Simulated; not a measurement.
# InSb, r2SCAN: a self-consistent calculation at fixed positions

Program: an electronic-structure code (development build), plane waves with its own PAW datasets. The cell is a known structure type with other elements put in, at an estimated volume. It was generated, and needn't be a real material.

## Input

Lengths are in Å, energies in eV and positions fractional. Keys for the starting density, mixing and convergence are left out.

```yaml
crystal:
  lattice:
    - [0.0, 3.193509, 3.193509]
    - [3.193509, 0.0, 3.193509]
    - [3.193509, 3.193509, 0.0]
  atoms:
    - { symbol: In, position: [0.0, 0.0, 0.0] }
    - { symbol: Sb, position: [0.25, 0.25, 0.25] }
kpoints:
  mp_grid: { grid: [5, 5, 5], shift: [0.0, 0.0, 0.0] }
magnetization:
  spin_polarized: false
scf:
  occupations: { method: fermi_dirac }
  lower_state_search: "off"
hamiltonian:
  pseudopotentials: { kind: paw }
  xc: r2scan
basis:
  ecutwfc: 500
```

## Result

- Free energy: -12111.3283 eV per cell, -6055.6641 eV per atom (its zero depends on the PAW datasets)
- Energy extrapolated to zero smearing: -12111.3274 eV per cell
- Valence electrons: 28
- k-points at the start of the run: 10
- Spin: not polarised

Electrons near each atom are the smooth valence density's integral over a sphere (radii in Å: In 1.40, Sb 1.40). The spheres may overlap, only waves up to 11 Å⁻¹ are summed, and the values aren't ionic charges.

| Atom | Electrons |
|---|---|
| In 1 | 11.54 |
| Sb 2 | 13.26 |

Long-wave Fourier components of the smooth valence density, as its integral over the cell times exp(-iG·r), in electrons:

| h k l | d, Å | Re | Im |
|---|---|---|---|
| 0 1 0 | 3.688 | 8.83 | -10.4 |
| 1 0 0 | 3.688 | 8.83 | -10.4 |
| 0 0 1 | 3.688 | 8.83 | -10.4 |
| 1 1 1 | 3.688 | 8.83 | 10.4 |
| 0 1 1 | 3.193 | -1.40 | 0.00 |
| 1 0 1 | 3.193 | -1.40 | 0.00 |
| 1 1 0 | 3.193 | -1.40 | 0.00 |
| 0 1 -1 | 2.258 | 12.3 | 0.00 |
| 1 0 -1 | 2.258 | 12.3 | 0.00 |
| 1 -1 0 | 2.258 | 12.3 | 0.00 |
| 1 1 2 | 2.258 | 12.3 | 0.00 |
| 1 2 1 | 2.258 | 12.3 | 0.00 |
| 2 1 1 | 2.258 | 12.3 | 0.00 |
| 0 2 1 | 1.926 | 4.45 | 5.51 |

This state isn't known to be the ground state.
